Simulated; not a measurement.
# Sr2C12Ge2Te2, PBE: a self-consistent calculation at fixed positions

Program: an electronic-structure code (development build), plane waves with its own PAW datasets. The cell is a slab in vacuum. It was generated, and needn't be a real material.

## Input

Lengths are in Å, energies in eV and positions fractional. Keys for the starting density, mixing and convergence are left out.

```yaml
crystal:
  lattice:
    - [7.045486, 0.0, 0.0]
    - [-1.665913, 4.597136, 0.0]
    - [0.0, 0.0, 18.448276]
  atoms:
    - { symbol: Sr, position: [0.684623, 0.197137, 0.136497] }
    - { symbol: Sr, position: [0.290943, 0.526641, 0.314029] }
    - { symbol: C, position: [0.043334, 0.627797, 0.125032] }
    - { symbol: C, position: [0.623197, 0.888549, 0.301461] }
    - { symbol: C, position: [0.131517, 0.11892, 0.080077] }
    - { symbol: C, position: [0.742296, 0.448439, 0.259769] }
    - { symbol: C, position: [0.27787, 0.636035, 0.012446] }
    - { symbol: C, position: [0.868202, 0.946767, 0.192288] }
    - { symbol: C, position: [0.652893, 0.02116, 0.009965] }
    - { symbol: C, position: [0.258102, 0.306575, 0.189668] }
    - { symbol: C, position: [0.356582, 0.87012, 0.145552] }
    - { symbol: C, position: [0.962593, 0.166964, 0.329419] }
    - { symbol: C, position: [0.519033, 0.517661, 0.079668] }
    - { symbol: C, position: [0.111173, 0.830739, 0.255524] }
    - { symbol: Ge, position: [0.126773, 0.939562, 0.167158] }
    - { symbol: Ge, position: [0.724804, 0.25304, 0.346265] }
    - { symbol: Te, position: [0.261272, 0.494262, 0.104592] }
    - { symbol: Te, position: [0.866382, 0.810146, 0.285072] }
kpoints:
  mp_grid: { grid: [3, 4, 1], shift: [0.5, 0.5, 0.0] }
magnetization:
  spin_polarized: false
scf:
  occupations: { method: fermi_dirac }
  lower_state_search: "off"
hamiltonian:
  pseudopotentials: { kind: paw }
  xc: pbe
basis:
  ecutwfc: 420
```

## Result

- Free energy: -32577.6674 eV per cell, -1809.8704 eV per atom (its zero depends on the PAW datasets)
- Energy extrapolated to zero smearing: -32577.4442 eV per cell
- Valence electrons: 128
- k-points at the start of the run: 6
- Spin: not polarised

Electrons near each atom are the smooth valence density's integral over a sphere (radii in Å: Sr 1.40, C 1.06, Ge 1.40, Te 1.40). The spheres may overlap, only waves up to 11 Å⁻¹ are summed, and the values aren't ionic charges.

| Atom | Electrons |
|---|---|
| Sr 1 | 8.36 |
| Sr 2 | 8.22 |
| C 3 | 4.11 |
| C 4 | 3.90 |
| C 5 | 3.91 |
| C 6 | 4.12 |
| C 7 | 3.47 |
| C 8 | 3.95 |
| C 9 | 2.94 |
| C 10 | 4.10 |
| C 11 | 3.97 |
| C 12 | 3.98 |
| C 13 | 3.59 |
| C 14 | 4.27 |
| Ge 15 | 16.23 |
| Ge 16 | 13.94 |
| Te 17 | 16.54 |
| Te 18 | 16.35 |

Long-wave Fourier components of the smooth valence density, as its integral over the cell times exp(-iG·r), in electrons:

| h k l | d, Å | Re | Im |
|---|---|---|---|
| 0 0 1 | 18.448 | 30.0 | -97.2 |
| 0 0 2 | 9.224 | -36.4 | -23.3 |
| 1 0 0 | 6.624 | 13.1 | -3.18 |
| 1 0 1 | 6.234 | 0.79 | -38.7 |
| 1 0 -1 | 6.234 | -3.36 | -8.20 |
| 0 0 3 | 6.149 | 6.03 | -5.71 |
| 1 0 2 | 5.380 | -48.3 | -14.6 |
| 1 0 -2 | 5.380 | 15.6 | -9.00 |
| 0 0 4 | 4.612 | -20.2 | -24.6 |
| 0 1 0 | 4.597 | 3.07 | 2.02 |
| 1 -1 0 | 4.577 | 0.95 | 6.39 |
| 1 0 3 | 4.507 | -22.2 | 34.9 |
| 1 0 -3 | 4.507 | 8.57 | 13.5 |
| 0 1 1 | 4.461 | 1.38 | -0.83 |

This state isn't known to be the ground state.
